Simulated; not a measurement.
# LaAl2Si2, PBE: a self-consistent calculation at fixed positions

Program: an electronic-structure code (development build), plane waves with its own PAW datasets. The cell is a known structure type with other elements put in, then strained and with its atoms displaced. It was generated, and needn't be a real material.

## Input

Lengths are in Å, energies in eV and positions fractional. Keys for the starting density, mixing and convergence are left out.

```yaml
crystal:
  lattice:
    - [2.188616, 3.822701, 0.056725]
    - [-2.129263, 3.788434, 0.113022]
    - [-0.088752, 0.154501, 6.798275]
  atoms:
    - { symbol: La, position: [0.016837, 0.005632, 0.987696] }
    - { symbol: Al, position: [0.357177, 0.311428, 0.653519] }
    - { symbol: Al, position: [0.637708, 0.666375, 0.359981] }
    - { symbol: Si, position: [0.313396, 0.362491, 0.246501] }
    - { symbol: Si, position: [0.699836, 0.681577, 0.750482] }
kpoints:
  mp_grid: { grid: [5, 5, 3], shift: [0.5, 0.5, 0.5] }
magnetization:
  spin_polarized: false
scf:
  occupations: { method: fermi_dirac }
  lower_state_search: "off"
hamiltonian:
  pseudopotentials: { kind: paw }
  xc: pbe
basis:
  ecutwfc: 420
```

## Result

- Free energy: -8598.2221 eV per cell, -1719.6444 eV per atom (its zero depends on the PAW datasets)
- Energy extrapolated to zero smearing: -8598.1841 eV per cell
- Valence electrons: 25
- k-points at the start of the run: 38
- Spin: not polarised

Electrons near each atom are the smooth valence density's integral over a sphere (radii in Å: La 1.40, Al 1.40, Si 1.40). The spheres may overlap, only waves up to 11 Å⁻¹ are summed, and the values aren't ionic charges.

| Atom | Electrons |
|---|---|
| La 1 | 8.29 |
| Al 2 | 2.04 |
| Al 3 | 1.97 |
| Si 4 | 3.33 |
| Si 5 | 3.44 |

Long-wave Fourier components of the smooth valence density, as its integral over the cell times exp(-iG·r), in electrons:

| h k l | d, Å | Re | Im |
|---|---|---|---|
| 0 0 1 | 6.791 | 6.20 | 0.80 |
| 1 1 0 | 3.802 | 2.49 | -0.45 |
| 1 0 0 | 3.781 | 2.97 | -0.56 |
| 0 1 0 | 3.727 | 2.71 | 0.03 |
| 0 0 2 | 3.396 | 1.37 | 0.74 |
| 1 1 1 | 3.384 | 6.44 | -0.78 |
| 0 1 1 | 3.332 | 3.64 | 0.56 |
| 1 0 -1 | 3.305 | 6.88 | -1.01 |
| 1 0 1 | 3.302 | 3.32 | -0.09 |
| 1 1 -1 | 3.255 | 3.52 | -0.39 |
| 0 1 -1 | 3.207 | 5.95 | -0.91 |
| 1 1 2 | 2.592 | 4.16 | -0.06 |
| 0 1 2 | 2.569 | 3.33 | 0.26 |
| 1 0 -2 | 2.527 | 3.42 | -0.71 |

This state isn't known to be the ground state.
